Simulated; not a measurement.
# Se4N4C4Ca2, PBEsol: a self-consistent calculation at fixed positions

Program: an electronic-structure code (development build), plane waves with its own PAW datasets. The cell is a slab in vacuum. It was generated, and needn't be a real material.

## Input

Lengths are in Å, energies in eV and positions fractional. Keys for the starting density, mixing and convergence are left out.

```yaml
crystal:
  lattice:
    - [5.98119, 0.0, 0.0]
    - [-0.035692, -8.167675, 0.0]
    - [0.0, 0.0, 21.88807608]
  atoms:
    - { symbol: Se, position: [0.107526, 0.321087, 0.61166071] }
    - { symbol: Se, position: [0.28709, 0.175243, 0.45952157] }
    - { symbol: Se, position: [0.349159, 0.675284, 0.43229947] }
    - { symbol: Se, position: [0.17919, 0.820213, 0.57964258] }
    - { symbol: "N", position: [0.939782, 0.550307, 0.48209026] }
    - { symbol: "N", position: [0.780917, 0.9508, 0.45217898] }
    - { symbol: "N", position: [0.521937, 0.444392, 0.56033578] }
    - { symbol: "N", position: [0.680314, 0.046648, 0.58854812] }
    - { symbol: C, position: [0.11559, 0.600141, 0.45895402] }
    - { symbol: C, position: [0.788679, 0.899785, 0.40041657] }
    - { symbol: C, position: [0.352876, 0.389659, 0.58136959] }
    - { symbol: C, position: [0.28553, 0.100101, 0.38833929] }
    - { symbol: Ca, position: [0.785668, 0.245802, 0.49908994] }
    - { symbol: Ca, position: [0.677785, 0.744471, 0.54276856] }
kpoints:
  mp_grid: { grid: [3, 3, 1], shift: [0.5, 0.5, 0.0] }
magnetization:
  spin_polarized: false
scf:
  occupations: { method: fermi_dirac }
  lower_state_search: "off"
hamiltonian:
  pseudopotentials: { kind: paw }
  xc: pbesol
efield:
  axis: 3
  dipole_correction: true
basis:
  ecutwfc: 420
```

## Result

- Free energy: -27774.2067 eV per cell, -1983.8719 eV per atom (its zero depends on the PAW datasets)
- Energy extrapolated to zero smearing: -27773.9874 eV per cell
- Valence electrons: 120
- k-points at the start of the run: 5
- Spin: not polarised

Electrons near each atom are the smooth valence density's integral over a sphere (radii in Å: Se 1.40, N 1.02, C 1.06, Ca 1.40). The spheres may overlap, only waves up to 11 Å⁻¹ are summed, and the values aren't ionic charges.

| Atom | Electrons |
|---|---|
| Se 1 | 15.35 |
| Se 2 | 15.39 |
| Se 3 | 15.48 |
| Se 4 | 14.61 |
| N 5 | 5.17 |
| N 6 | 5.23 |
| N 7 | 5.26 |
| N 8 | 4.19 |
| C 9 | 4.75 |
| C 10 | 4.26 |
| C 11 | 4.75 |
| C 12 | 3.51 |
| Ca 13 | 8.31 |
| Ca 14 | 8.31 |

Long-wave Fourier components of the smooth valence density, as its integral over the cell times exp(-iG·r), in electrons:

| h k l | d, Å | Re | Im |
|---|---|---|---|
| 0 0 1 | 21.888 | -107 | 8.32 |
| 0 0 2 | 10.944 | 73.3 | -11.7 |
| 0 1 0 | 8.168 | 0.35 | 0.03 |
| 0 1 1 | 7.652 | 5.56 | -5.49 |
| 0 1 -1 | 7.652 | -5.63 | 3.43 |
| 0 0 3 | 7.296 | -31.6 | 7.66 |
| 0 1 2 | 6.546 | -8.17 | 9.19 |
| 0 1 -2 | 6.546 | 6.62 | -3.48 |
| 1 0 0 | 5.981 | 3.23 | -26.1 |
| 1 0 1 | 5.770 | -0.04 | 29.7 |
| 1 0 -1 | 5.770 | -3.06 | 13.1 |
| 0 0 4 | 5.472 | -4.28 | 2.42 |
| 0 1 3 | 5.441 | 5.52 | -7.68 |
| 0 1 -3 | 5.441 | -2.06 | 1.87 |

This state isn't known to be the ground state.
